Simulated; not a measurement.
# Pd2Cl4, PBE: a self-consistent calculation at fixed positions

Program: an electronic-structure code (development build), plane waves with its own PAW datasets. The cell is a slab in vacuum. It was generated, and needn't be a real material.

## Input

Lengths are in Å, energies in eV and positions fractional. Keys for the starting density, mixing and convergence are left out.

```yaml
crystal:
  lattice:
    - [3.706614, 0.0, 0.0]
    - [-0.91239, -10.735769, 0.0]
    - [0.0, 0.0, 19.24855666]
  atoms:
    - { symbol: Pd, position: [0.941423, 0.981377, 0.55840845] }
    - { symbol: Pd, position: [0.534824, 0.508076, 0.44159155] }
    - { symbol: Cl, position: [0.174848, 0.144078, 0.46186976] }
    - { symbol: Cl, position: [0.304418, 0.595335, 0.54561617] }
    - { symbol: Cl, position: [0.611373, 0.346395, 0.54590713] }
    - { symbol: Cl, position: [0.810484, 0.857641, 0.46060568] }
kpoints:
  mp_grid: { grid: [5, 2, 1], shift: [0.0, 0.5, 0.0] }
magnetization:
  spin_polarized: false
scf:
  occupations: { method: fermi_dirac }
  lower_state_search: "off"
hamiltonian:
  pseudopotentials: { kind: paw }
  xc: pbe
efield:
  axis: 3
  dipole_correction: true
basis:
  ecutwfc: 420
```

## Result

- Free energy: -18259.7832 eV per cell, -3043.2972 eV per atom (its zero depends on the PAW datasets)
- Energy extrapolated to zero smearing: -18259.5774 eV per cell
- Valence electrons: 64
- k-points at the start of the run: 5
- Spin: not polarised

Electrons near each atom are the smooth valence density's integral over a sphere (radii in Å: Pd 1.40, Cl 1.28). The spheres may overlap, only waves up to 11 Å⁻¹ are summed, and the values aren't ionic charges.

| Atom | Electrons |
|---|---|
| Pd 1 | 16.87 |
| Pd 2 | 16.83 |
| Cl 3 | 5.97 |
| Cl 4 | 6.04 |
| Cl 5 | 5.95 |
| Cl 6 | 6.07 |

Long-wave Fourier components of the smooth valence density, as its integral over the cell times exp(-iG·r), in electrons:

| h k l | d, Å | Re | Im |
|---|---|---|---|
| 0 0 1 | 19.249 | -59.8 | 0.58 |
| 0 1 0 | 10.736 | -1.09 | 1.10 |
| 0 0 2 | 9.624 | 48.2 | -0.98 |
| 0 1 1 | 9.376 | 1.05 | 6.38 |
| 0 1 -1 | 9.376 | 0.81 | -8.34 |
| 0 1 2 | 7.166 | -0.72 | -12.6 |
| 0 1 -2 | 7.166 | -0.29 | 13.9 |
| 0 0 3 | 6.416 | -31.7 | 1.09 |
| 0 1 3 | 5.508 | 0.21 | 16.4 |
| 0 1 -3 | 5.508 | -0.33 | -16.8 |
| 0 2 0 | 5.368 | 27.7 | 2.09 |
| 0 2 1 | 5.171 | -27.4 | -1.43 |
| 0 2 -1 | 5.171 | -23.7 | -2.40 |
| 0 0 4 | 4.812 | 13.8 | -0.90 |

This state isn't known to be the ground state.
